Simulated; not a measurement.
# Se4Au2Mo2, PBE: a self-consistent calculation at fixed positions

Program: an electronic-structure code (development build), plane waves with its own PAW datasets. The cell is a known structure type with other elements put in, then strained and with its atoms displaced. It was generated, and needn't be a real material.

## Input

Lengths are in Å, energies in eV and positions fractional. Keys for the starting density, mixing and convergence are left out.

```yaml
crystal:
  lattice:
    - [3.704303, -0.01196, -0.003273]
    - [1.869805, -5.467392, -0.01089]
    - [0.007142, -0.013682, -7.960025]
  atoms:
    - { symbol: Se, position: [0.550995, 0.787374, 0.930252] }
    - { symbol: Se, position: [0.442697, 0.248798, 0.454783] }
    - { symbol: Se, position: [0.386197, 0.256154, 0.049759] }
    - { symbol: Se, position: [0.59906, 0.760155, 0.569654] }
    - { symbol: Au, position: [0.145103, 0.780274, 0.76572] }
    - { symbol: Au, position: [0.896213, 0.169464, 0.213556] }
    - { symbol: Mo, position: [0.860932, 0.332155, 0.778667] }
    - { symbol: Mo, position: [0.0943, 0.658135, 0.232887] }
kpoints:
  mp_grid: { grid: [5, 4, 3], shift: [0.0, 0.5, 0.0] }
magnetization:
  spin_polarized: false
scf:
  occupations: { method: fermi_dirac, width: 0.0375 }
  lower_state_search: "off"
hamiltonian:
  pseudopotentials: { kind: paw }
  xc: pbe
basis:
  ecutwfc: 420
```

## Result

- Free energy: -58077.3343 eV per cell, -7259.6668 eV per atom (its zero depends on the PAW datasets)
- Energy extrapolated to zero smearing: -58077.3125 eV per cell
- Valence electrons: 130
- k-points at the start of the run: 30
- Spin: not polarised

Electrons near each atom are the smooth valence density's integral over a sphere (radii in Å: Se 1.40, Au 1.40, Mo 1.40). The spheres may overlap, only waves up to 11 Å⁻¹ are summed, and the values aren't ionic charges.

| Atom | Electrons |
|---|---|
| Se 1 | 15.92 |
| Se 2 | 14.92 |
| Se 3 | 15.53 |
| Se 4 | 15.21 |
| Au 5 | 18.65 |
| Au 6 | 18.21 |
| Mo 7 | 12.24 |
| Mo 8 | 12.23 |

Long-wave Fourier components of the smooth valence density, as its integral over the cell times exp(-iG·r), in electrons:

| h k l | d, Å | Re | Im |
|---|---|---|---|
| 0 0 1 | 7.960 | 9.18 | 4.11 |
| 0 1 0 | 5.461 | 2.67 | 0.92 |
| 0 1 1 | 4.511 | -26.9 | -4.30 |
| 0 1 -1 | 4.496 | 30.5 | -0.42 |
| 0 0 2 | 3.980 | -8.23 | -2.72 |
| 1 1 0 | 3.515 | 1.60 | 2.25 |
| 1 0 0 | 3.501 | -9.49 | -1.86 |
| 0 1 2 | 3.222 | -1.14 | -7.57 |
| 1 1 1 | 3.219 | 21.2 | -3.19 |
| 1 1 -1 | 3.212 | -16.3 | -3.92 |
| 0 1 -2 | 3.211 | 5.82 | -5.73 |
| 1 0 1 | 3.205 | 3.81 | -11.1 |
| 1 0 -1 | 3.204 | 6.72 | 1.88 |
| 0 2 0 | 2.731 | -60.9 | 1.11 |

This state isn't known to be the ground state.
